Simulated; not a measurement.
# La4Sn2Zn10, PBE: a self-consistent calculation at fixed positions

Program: an electronic-structure code (development build), plane waves with its own PAW datasets. The cell matches entry 4335662 of the Crystallography Open Database, at 1.033 times its volume per atom.

## Input

Lengths are in Å, energies in eV and positions fractional. Keys for the starting density, mixing and convergence are left out.

```yaml
crystal:
  lattice:
    - [4.599737, 0.0, 0.0]
    - [2.299869, -8.466577, 0.0]
    - [0.0, 0.0, -9.232425]
  atoms:
    - { symbol: La, position: [0.79365, 0.4127, 0.75] }
    - { symbol: La, position: [0.20635, 0.5873, 0.25] }
    - { symbol: La, position: [0.0, 0.0, 0.0] }
    - { symbol: La, position: [0.0, 0.0, 0.5] }
    - { symbol: Sn, position: [0.44323, 0.11354, 0.75] }
    - { symbol: Sn, position: [0.55677, 0.88646, 0.25] }
    - { symbol: Zn, position: [0.18519, 0.62962, 0.89132] }
    - { symbol: Zn, position: [0.81481, 0.37038, 0.39132] }
    - { symbol: Zn, position: [0.81481, 0.37038, 0.10868] }
    - { symbol: Zn, position: [0.18519, 0.62962, 0.60868] }
    - { symbol: Zn, position: [0.3441, 0.3118, 0.98482] }
    - { symbol: Zn, position: [0.6559, 0.6882, 0.48482] }
    - { symbol: Zn, position: [0.6559, 0.6882, 0.01518] }
    - { symbol: Zn, position: [0.3441, 0.3118, 0.51518] }
    - { symbol: Zn, position: [0.60207, 0.79586, 0.75] }
    - { symbol: Zn, position: [0.39793, 0.20414, 0.25] }
kpoints:
  mp_grid: { grid: [4, 2, 2], shift: [0.0, 0.5, 0.0] }
magnetization:
  spin_polarized: false
scf:
  occupations: { method: fermi_dirac }
  lower_state_search: "off"
hamiltonian:
  pseudopotentials: { kind: paw }
  xc: pbe
basis:
  ecutwfc: 420
```

## Result

- Free energy: -70246.6786 eV per cell, -4390.4174 eV per atom (its zero depends on the PAW datasets)
- Energy extrapolated to zero smearing: -70246.5490 eV per cell
- Valence electrons: 192
- k-points at the start of the run: 8
- Spin: not polarised

Electrons near each atom are the smooth valence density's integral over a sphere (radii in Å: La 1.40, Sn 1.40, Zn 1.40). The spheres may overlap, only waves up to 11 Å⁻¹ are summed, and the values aren't ionic charges.

| Atom | Electrons |
|---|---|
| La 1 | 8.20 |
| La 2 | 8.20 |
| La 3 | 8.14 |
| La 4 | 8.14 |
| Sn 5 | 12.39 |
| Sn 6 | 12.39 |
| Zn 7 | 11.28 |
| Zn 8 | 11.28 |
| Zn 9 | 11.28 |
| Zn 10 | 11.28 |
| Zn 11 | 11.31 |
| Zn 12 | 11.31 |
| Zn 13 | 11.31 |
| Zn 14 | 11.31 |
| Zn 15 | 11.22 |
| Zn 16 | 11.22 |

Long-wave Fourier components of the smooth valence density, as its integral over the cell times exp(-iG·r), in electrons:

| h k l | d, Å | Re | Im |
|---|---|---|---|
| 0 1 0 | 8.467 | -19.8 | 0.00 |
| 0 1 1 | 6.240 | -12.4 | 0.00 |
| 0 1 -1 | 6.240 | 12.4 | 0.00 |
| 0 0 2 | 4.616 | 6.02 | 0.00 |
| 1 1 0 | 4.439 | -25.8 | 0.00 |
| 1 0 0 | 4.439 | -25.8 | 0.00 |
| 0 2 0 | 4.233 | -25.7 | 0.00 |
| 0 1 2 | 4.053 | -18.5 | 0.00 |
| 0 1 -2 | 4.053 | -18.5 | 0.00 |
| 1 1 1 | 4.000 | -9.56 | 0.00 |
| 1 1 -1 | 4.000 | 9.56 | 0.00 |
| 1 0 1 | 4.000 | 9.55 | 0.00 |
| 1 0 -1 | 4.000 | -9.55 | 0.00 |
| 0 2 1 | 3.848 | 20.6 | 0.00 |

This state isn't known to be the ground state.
